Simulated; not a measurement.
# Fe2, LDA: a self-consistent calculation at fixed positions

Program: an electronic-structure code (development build), plane waves with its own PAW datasets. The cell is a known structure type with other elements put in, at an estimated volume. It was generated, and needn't be a real material.

## Input

Lengths are in Å, energies in eV and positions fractional. Keys for the starting density, mixing and convergence are left out.

```yaml
crystal:
  lattice:
    - [2.4607361, 0.0, 0.0]
    - [-1.23036805, 2.13105997, 0.0]
    - [0.0, 0.0, 3.98639248]
  atoms:
    - { symbol: Fe, position: [0.333333333, 0.666666667, 0.25], spin: 3.36, spin_axis: [0.0, 0.0, 1.0] }
    - { symbol: Fe, position: [0.666666667, 0.333333333, 0.75], spin: 3.36, spin_axis: [0.44141, 0.0, 0.89731] }
kpoints:
  mp_grid: { grid: [8, 8, 5], shift: [0.0, 0.0, 0.0] }
magnetization:
  noncollinear: true
  spin_orbit: false
scf:
  occupations: { method: fermi_dirac, width: 0.0674 }
hamiltonian:
  pseudopotentials: { kind: paw }
  xc: lda
basis:
  ecutwfc: 420
```

## Result

The moments were held by a constraint that the input above leaves out: spin_locking {"lock_directions": true}.

- Free energy: -8840.0700 eV per cell, -4420.0350 eV per atom (its zero depends on the PAW datasets)
- Energy extrapolated to zero smearing: -8840.0542 eV per cell
- Valence electrons: 32
- k-points at the start of the run: 30
- Spin: spinor wavefunctions, with every site's spin moment under 0.01 μB

Electrons near each atom are the smooth valence density's integral over a sphere (radii in Å: Fe 1.40). The spheres may overlap, only waves up to 11 Å⁻¹ are summed, and the values aren't ionic charges.

| Atom | Electrons |
|---|---|
| Fe 1 | 16.35 |
| Fe 2 | 16.35 |

Long-wave Fourier components of the smooth valence density, as its integral over the cell times exp(-iG·r), in electrons:

| h k l | d, Å | Re | Im |
|---|---|---|---|
| 0 1 0 | 2.131 | -8.85 | 0.00 |
| 1 0 0 | 2.131 | -8.85 | 0.00 |
| 1 -1 0 | 2.131 | -8.85 | 0.00 |
| 0 0 2 | 1.993 | -16.6 | 0.00 |
| 0 1 1 | 1.879 | 13.5 | 0.00 |
| 0 1 -1 | 1.879 | -13.5 | 0.00 |
| 1 0 1 | 1.879 | -13.5 | 0.00 |
| 1 0 -1 | 1.879 | 13.5 | 0.00 |
| 1 -1 1 | 1.879 | 13.5 | 0.00 |
| 1 -1 -1 | 1.879 | -13.5 | 0.00 |
| 0 1 2 | 1.456 | 5.62 | 0.00 |
| 0 1 -2 | 1.456 | 5.62 | 0.00 |
| 1 0 2 | 1.456 | 5.62 | 0.00 |
| 1 0 -2 | 1.456 | 5.62 | 0.00 |
